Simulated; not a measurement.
# InAu2Pr, r2SCAN +U: a self-consistent calculation at fixed positions

Program: an electronic-structure code (development build), plane waves with its own PAW datasets. The cell is strained, with displaced atoms. It was generated, and needn't be a real material.

## Input

Lengths are in Å, energies in eV and positions fractional. Keys for the starting density, mixing and convergence are left out.

```yaml
crystal:
  lattice:
    - [-0.025436, 3.420777, 3.465559]
    - [3.450758, -0.03335, 3.473474]
    - [3.455447, 3.433379, -0.038039]
  atoms:
    - { symbol: In, position: [0.993361, 0.017368, 0.00022] }
    - { symbol: Au, position: [0.244908, 0.256701, 0.253746] }
    - { symbol: Au, position: [0.753245, 0.738198, 0.765782] }
    - { symbol: Pr, position: [0.505408, 0.501871, 0.484973] }
kpoints:
  mp_grid: { grid: [5, 5, 5], shift: [0.5, 0.0, 0.0] }
magnetization:
  spin_polarized: false
scf:
  occupations: { method: fermi_dirac }
hamiltonian:
  pseudopotentials: { kind: paw }
  xc: r2scan
  hubbard:
    projectors: all-electron-ortho-atomic
    sites: [{ species: Pr, l: f, u_eff: 6.41 }]
basis:
  ecutwfc: 500
```

## Result

- Free energy: -38887.7740 eV per cell, -9721.9435 eV per atom (its zero depends on the PAW datasets)
- Energy extrapolated to zero smearing: -38887.7531 eV per cell
- Valence electrons: 64
- k-points at the start of the run: 63
- Spin: not polarised

Electrons near each atom are the smooth valence density's integral over a sphere (radii in Å: In 1.40, Au 1.40, Pr 1.40). The spheres may overlap, only waves up to 11 Å⁻¹ are summed, and the values aren't ionic charges.

| Atom | Electrons |
|---|---|
| In 1 | 11.51 |
| Au 2 | 17.99 |
| Au 3 | 17.99 |
| Pr 4 | 10.47 |

Eigenvalues of the Hubbard occupation matrices (for one spin):

- Pr 4 4f: 0.01 0.01 0.01 0.01 0.01 0.01 0.99

Long-wave Fourier components of the smooth valence density, as its integral over the cell times exp(-iG·r), in electrons:

| h k l | d, Å | Re | Im |
|---|---|---|---|
| 0 0 1 | 4.023 | 2.69 | -0.82 |
| 0 1 0 | 4.016 | -0.16 | -0.95 |
| 1 0 0 | 4.004 | 2.33 | 0.66 |
| 1 1 1 | 3.965 | 1.41 | -1.01 |
| 1 1 0 | 3.488 | -11.2 | -1.47 |
| 0 1 1 | 3.466 | -11.2 | 0.82 |
| 1 0 1 | 3.443 | -11.1 | 2.20 |
| 1 0 -1 | 2.469 | 29.2 | 1.06 |
| 0 1 -1 | 2.467 | 29.1 | 0.41 |
| 1 -1 0 | 2.450 | 28.9 | 0.64 |
| 1 2 1 | 2.448 | 28.9 | -1.39 |
| 1 1 2 | 2.435 | 28.6 | -1.80 |
| 2 1 1 | 2.434 | 28.7 | -0.75 |
| 1 1 -1 | 2.111 | 1.30 | -0.04 |

This state isn't known to be the ground state.
